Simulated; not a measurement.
# K, r2SCAN: a self-consistent calculation at fixed positions

Program: an electronic-structure code (development build), plane waves with its own PAW datasets. The cell is a known structure type with other elements put in, at an estimated volume. It was generated, and needn't be a real material.

## Input

Lengths are in Å, energies in eV and positions fractional. Keys for the starting density, mixing and convergence are left out.

```yaml
crystal:
  lattice:
    - [-5.67644, 0.0, 0.0]
    - [0.0, 0.0, 3.893839]
    - [0.0, 3.634913, 1.946919]
  atoms:
    - { symbol: K, position: [0.0, 0.0, 0.0] }
kpoints:
  mp_grid: { grid: [3, 5, 5], shift: [0.5, 0.0, 0.0] }
magnetization:
  spin_polarized: false
scf:
  occupations: { method: fermi_dirac }
  lower_state_search: "off"
hamiltonian:
  pseudopotentials: { kind: paw }
  xc: r2scan
basis:
  ecutwfc: 500
```

## Result

- Free energy: -1542.1774 eV per cell, -1542.1774 eV per atom (its zero depends on the PAW datasets)
- Energy extrapolated to zero smearing: -1542.1618 eV per cell
- Valence electrons: 9
- k-points at the start of the run: 18
- Spin: not polarised

Electrons near each atom are the smooth valence density's integral over a sphere (radii in Å: K 1.40). The spheres may overlap, only waves up to 11 Å⁻¹ are summed, and the values aren't ionic charges.

| Atom | Electrons |
|---|---|
| K 1 | 7.81 |

Long-wave Fourier components of the smooth valence density, as its integral over the cell times exp(-iG·r), in electrons:

| h k l | d, Å | Re | Im |
|---|---|---|---|
| 1 0 0 | 5.676 | 7.19 | 0.00 |
| 0 0 1 | 3.635 | 5.76 | 0.00 |
| 0 1 1 | 3.433 | 5.56 | 0.00 |
| 0 1 0 | 3.433 | 5.56 | 0.00 |
| 1 0 1 | 3.061 | 5.12 | 0.00 |
| 1 0 -1 | 3.061 | 5.12 | 0.00 |
| 1 1 0 | 2.937 | 4.94 | 0.00 |
| 1 1 1 | 2.937 | 4.94 | 0.00 |
| 1 -1 0 | 2.937 | 4.94 | 0.00 |
| 1 -1 -1 | 2.937 | 4.94 | 0.00 |
| 2 0 0 | 2.838 | 4.83 | 0.00 |
| 2 0 1 | 2.237 | 3.58 | 0.00 |
| 2 0 -1 | 2.237 | 3.58 | 0.00 |
| 2 1 0 | 2.187 | 3.46 | 0.00 |

This state isn't known to be the ground state.
